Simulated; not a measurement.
# Er2F2Cl2, PBE: a self-consistent calculation at fixed positions

Program: an electronic-structure code (development build), plane waves with its own PAW datasets. The cell is a known structure type with other elements put in, at an estimated volume. It was generated, and needn't be a real material.

## Input

Lengths are in Å, energies in eV and positions fractional. Keys for the starting density, mixing and convergence are left out.

```yaml
crystal:
  lattice:
    - [4.000804, 0.0, 0.0]
    - [0.0, 4.000804, 0.0]
    - [0.0, 0.0, 6.746939]
  atoms:
    - { symbol: Er, position: [0.25, 0.25, 0.2015] }
    - { symbol: Er, position: [0.75, 0.75, 0.7985] }
    - { symbol: F, position: [0.75, 0.25, 0.0] }
    - { symbol: F, position: [0.25, 0.75, 0.0] }
    - { symbol: Cl, position: [0.25, 0.25, 0.6429] }
    - { symbol: Cl, position: [0.75, 0.75, 0.3571] }
kpoints:
  mp_grid: { grid: [5, 5, 3], shift: [0.0, 0.0, 0.5] }
magnetization:
  spin_polarized: false
scf:
  occupations: { method: fermi_dirac }
  lower_state_search: "off"
hamiltonian:
  pseudopotentials: { kind: paw }
  xc: pbe
basis:
  ecutwfc: 420
```

## Result

- Free energy: -27960.4742 eV per cell, -4660.0790 eV per atom (its zero depends on the PAW datasets)
- Energy extrapolated to zero smearing: -27959.9123 eV per cell
- Valence electrons: 72
- k-points at the start of the run: 12
- Spin: not polarised

Electrons near each atom are the smooth valence density's integral over a sphere (radii in Å: Er 1.40, F 0.96, Cl 1.28). The spheres may overlap, only waves up to 11 Å⁻¹ are summed, and the values aren't ionic charges.

| Atom | Electrons |
|---|---|
| Er 1 | 20.01 |
| Er 2 | 20.01 |
| F 3 | 6.74 |
| F 4 | 6.74 |
| Cl 5 | 6.27 |
| Cl 6 | 6.27 |

Long-wave Fourier components of the smooth valence density, as its integral over the cell times exp(-iG·r), in electrons:

| h k l | d, Å | Re | Im |
|---|---|---|---|
| 0 0 1 | 6.747 | 17.6 | 0.00 |
| 0 1 1 | 3.441 | -23.7 | 0.00 |
| 0 1 -1 | 3.441 | 23.7 | 0.00 |
| 1 0 1 | 3.441 | -23.7 | 0.00 |
| 1 0 -1 | 3.441 | 23.7 | 0.00 |
| 0 0 2 | 3.373 | -16.0 | 0.00 |
| 1 1 0 | 2.829 | -24.1 | 0.00 |
| 1 -1 0 | 2.829 | 24.1 | 0.00 |
| 1 1 1 | 2.609 | 5.63 | 0.00 |
| 1 1 -1 | 2.609 | 5.63 | 0.00 |
| 1 -1 1 | 2.609 | -5.63 | 0.00 |
| 1 -1 -1 | 2.609 | -5.63 | 0.00 |
| 0 1 2 | 2.579 | -20.5 | 0.00 |
| 0 1 -2 | 2.579 | 20.5 | 0.00 |

This state isn't known to be the ground state.
